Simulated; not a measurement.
# F6CdSn, a composed functional: a self-consistent calculation at fixed positions

Program: an electronic-structure code (development build), plane waves with its own PAW datasets. The cell matches entry 1537438 of the Crystallography Open Database, at 1.023 times its volume per atom.

## Input

Lengths are in Å, energies in eV and positions fractional. Keys for the starting density, mixing and convergence are left out.

```yaml
crystal:
  lattice:
    - [5.410654, 0.0, 0.0]
    - [-2.705327, 4.685767, 0.0]
    - [0.0, -3.123841, 4.859845]
  atoms:
    - { symbol: F, position: [0.421, 0.23, 0.249] }
    - { symbol: F, position: [0.019, 0.44, 0.249] }
    - { symbol: F, position: [0.809, 0.828, 0.249] }
    - { symbol: F, position: [0.579, 0.77, 0.751] }
    - { symbol: F, position: [0.981, 0.56, 0.751] }
    - { symbol: F, position: [0.191, 0.172, 0.751] }
    - { symbol: Cd, position: [0.5, 0.0, 0.5] }
    - { symbol: Sn, position: [0.0, 0.0, 0.0] }
kpoints:
  mp_grid: { grid: [3, 3, 2], shift: [0, 0, 0] }
magnetization:
  spin_polarized: false
scf:
  occupations: { method: fermi_dirac }
hamiltonian:
  pseudopotentials: { kind: paw }
  xc:
    exchange: hjs_pbesol
    correlation: pbesol
    exx: { coeff: 0.202, omega: 0.219 }
basis:
  ecutwfc: 420
```

## Result

The hybrid ran on the mesh above. Its free energy and density were then corrected to a 4×5×4 mesh, by adding the change that a PBEsol run showed between the two meshes.

- Free energy: -18985.9182 eV per cell, -2373.2398 eV per atom (its zero depends on the PAW datasets)
- Valence electrons: 76
- k-points at the start of the run: 10
- Spin: not polarised

Electrons near each atom are the smooth valence density's integral over a sphere (radii in Å: F 0.96, Cd 1.40, Sn 1.40). The spheres may overlap, only waves up to 11 Å⁻¹ are summed, and the values aren't ionic charges.

| Atom | Electrons |
|---|---|
| F 1 | 6.68 |
| F 2 | 6.68 |
| F 3 | 6.68 |
| F 4 | 6.68 |
| F 5 | 6.68 |
| F 6 | 6.68 |
| Cd 7 | 18.21 |
| Sn 8 | 12.30 |

Long-wave Fourier components of the smooth valence density, as its integral over the cell times exp(-iG·r), in electrons:

| h k l | d, Å | Re | Im |
|---|---|---|---|
| 0 0 1 | 4.860 | -5.74 | 0.00 |
| 1 0 0 | 4.461 | 0.14 | 0.00 |
| 1 -1 0 | 4.461 | 0.14 | 0.00 |
| 0 1 -1 | 4.461 | 0.14 | 0.00 |
| 1 0 -1 | 3.942 | 20.8 | 0.00 |
| 1 -1 1 | 3.942 | 20.8 | 0.00 |
| 0 1 0 | 3.942 | 20.8 | 0.00 |
| 0 1 -2 | 2.877 | 24.4 | 0.00 |
| 1 0 1 | 2.877 | 24.4 | 0.00 |
| 1 -1 -1 | 2.877 | 24.4 | 0.00 |
| 1 1 -1 | 2.705 | 6.12 | 0.00 |
| 1 -2 1 | 2.705 | 6.13 | 0.00 |
| 2 -1 0 | 2.705 | 6.13 | 0.00 |
| 0 1 1 | 2.476 | -9.63 | 0.00 |

This state isn't known to be the ground state.
